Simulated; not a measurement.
# Se2Ru, r2SCAN: a self-consistent calculation at fixed positions

Program: an electronic-structure code (development build), plane waves with its own PAW datasets. The cell is a known structure type with other elements put in, at an estimated volume. It was generated, and needn't be a real material.

## Input

Lengths are in Å, energies in eV and positions fractional. Keys for the starting density, mixing and convergence are left out.

```yaml
crystal:
  lattice:
    - [1.85546159, 3.21375292, 0.0]
    - [-1.85546159, 3.21375292, 0.0]
    - [0.0, 0.0, 5.08671264]
  atoms:
    - { symbol: Se, position: [0.3333, 0.3334, 0.7489] }
    - { symbol: Se, position: [0.6667, 0.6666, 0.2511] }
    - { symbol: Ru, position: [0.0, 0.0, 0.0] }
kpoints:
  mp_grid: { grid: [6, 6, 4], shift: [0.0, 0.0, 0.5] }
magnetization:
  spin_polarized: false
scf:
  occupations: { method: fermi_dirac }
  lower_state_search: "off"
hamiltonian:
  pseudopotentials: { kind: paw }
  xc: r2scan
basis:
  ecutwfc: 500
```

## Result

- Free energy: -16847.5232 eV per cell, -5615.8411 eV per atom (its zero depends on the PAW datasets)
- Energy extrapolated to zero smearing: -16847.4666 eV per cell
- Valence electrons: 48
- k-points at the start of the run: 42
- Spin: not polarised

Electrons near each atom are the smooth valence density's integral over a sphere (radii in Å: Se 1.40, Ru 1.40). The spheres may overlap, only waves up to 11 Å⁻¹ are summed, and the values aren't ionic charges.

| Atom | Electrons |
|---|---|
| Se 1 | 15.10 |
| Se 2 | 15.10 |
| Ru 3 | 15.26 |

Long-wave Fourier components of the smooth valence density, as the integral over the cell of the density times exp(-iG·r), in electrons:

| h k l | d, Å | Re | Im |
|---|---|---|---|
| 0 0 1 | 5.087 | 13.0 | 0.00 |
| 0 1 0 | 3.214 | -1.07 | 0.00 |
| 1 1 0 | 3.214 | -1.06 | 0.00 |
| 1 0 0 | 3.214 | -1.06 | 0.00 |
| 0 1 1 | 2.717 | 26.3 | 0.00 |
| 0 1 -1 | 2.717 | -8.75 | 0.00 |
| 1 0 1 | 2.717 | 26.3 | 0.00 |
| 1 0 -1 | 2.717 | -8.76 | 0.00 |
| 1 1 1 | 2.717 | -8.76 | 0.00 |
| 1 1 -1 | 2.717 | 26.3 | 0.00 |
| 0 0 2 | 2.543 | -11.2 | 0.00 |
| 0 1 2 | 1.994 | 13.3 | 0.00 |
| 0 1 -2 | 1.994 | 13.7 | 0.00 |
| 1 1 2 | 1.994 | 13.7 | 0.00 |

This state isn't known to be the ground state.
